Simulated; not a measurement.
# PbAsS4Li2, a composed functional: a self-consistent calculation at fixed positions

Program: an electronic-structure code (development build), plane waves with its own PAW datasets. The cell is a known structure type with other elements put in, at an estimated volume. It was generated, and needn't be a real material.

## Input

Lengths are in Å, energies in eV and positions fractional. Keys for the starting density, mixing and convergence are left out.

```yaml
crystal:
  lattice:
    - [-3.271844, 3.271844, 3.892815]
    - [3.271844, -3.271844, 3.892815]
    - [3.271844, 3.271844, -3.892815]
  atoms:
    - { symbol: Pb, position: [0.0, 0.0, 0.0] }
    - { symbol: As, position: [0.5, 0.5, 0.0] }
    - { symbol: S, position: [0.4654, 0.4654, 0.606] }
    - { symbol: S, position: [0.5346, 0.1406, 0.0] }
    - { symbol: S, position: [0.8594, 0.8594, 0.394] }
    - { symbol: S, position: [0.1406, 0.5346, 0.0] }
    - { symbol: Li, position: [0.75, 0.25, 0.5] }
    - { symbol: Li, position: [0.25, 0.75, 0.5] }
kpoints:
  mp_grid: { grid: [4, 4, 4], shift: [0.5, 0.5, 0.5] }
magnetization:
  spin_polarized: false
scf:
  occupations: { method: fermi_dirac }
  lower_state_search: "off"
hamiltonian:
  pseudopotentials: { kind: paw }
  xc: { exchange: { slater: 0.64, rpbe: 0.36 }, correlation: pbe }
basis:
  ecutwfc: 420
```

## Result

- Free energy: -20331.4328 eV per cell, -2541.4291 eV per atom (its zero depends on the PAW datasets)
- Energy extrapolated to zero smearing: -20331.3905 eV per cell
- Valence electrons: 59
- k-points at the start of the run: 11
- Spin: not polarised

Electrons near each atom are the smooth valence density's integral over a sphere (radii in Å: Pb 1.40, As 1.40, S 1.32, Li 1.40). The spheres may overlap, only waves up to 11 Å⁻¹ are summed, and the values aren't ionic charges.

| Atom | Electrons |
|---|---|
| Pb 1 | 11.78 |
| As 2 | 14.48 |
| S 3 | 5.32 |
| S 4 | 5.32 |
| S 5 | 5.32 |
| S 6 | 5.32 |
| Li 7 | 2.82 |
| Li 8 | 2.82 |

Long-wave Fourier components of the smooth valence density, as its integral over the cell times exp(-iG·r), in electrons:

| h k l | d, Å | Re | Im |
|---|---|---|---|
| 1 0 0 | 5.009 | -4.91 | 0.00 |
| 0 1 0 | 5.009 | -4.91 | 0.00 |
| 0 1 -1 | 5.009 | -4.91 | 0.00 |
| 1 0 -1 | 5.009 | -4.91 | 0.00 |
| 0 0 1 | 4.627 | 19.8 | 0.00 |
| 1 -1 0 | 4.627 | 19.8 | 0.00 |
| 1 1 -1 | 3.893 | 9.71 | 0.00 |
| 1 -1 1 | 3.272 | 12.9 | 0.00 |
| 1 -1 -1 | 3.272 | 12.9 | 0.00 |
| 1 1 0 | 2.979 | 20.4 | 8.24 |
| 0 2 -1 | 2.979 | 20.4 | -8.24 |
| 1 1 -2 | 2.979 | 20.4 | 8.24 |
| 2 0 -1 | 2.979 | 20.4 | -8.24 |
| 0 1 1 | 2.739 | -1.39 | -4.44 |

This state isn't known to be the ground state.
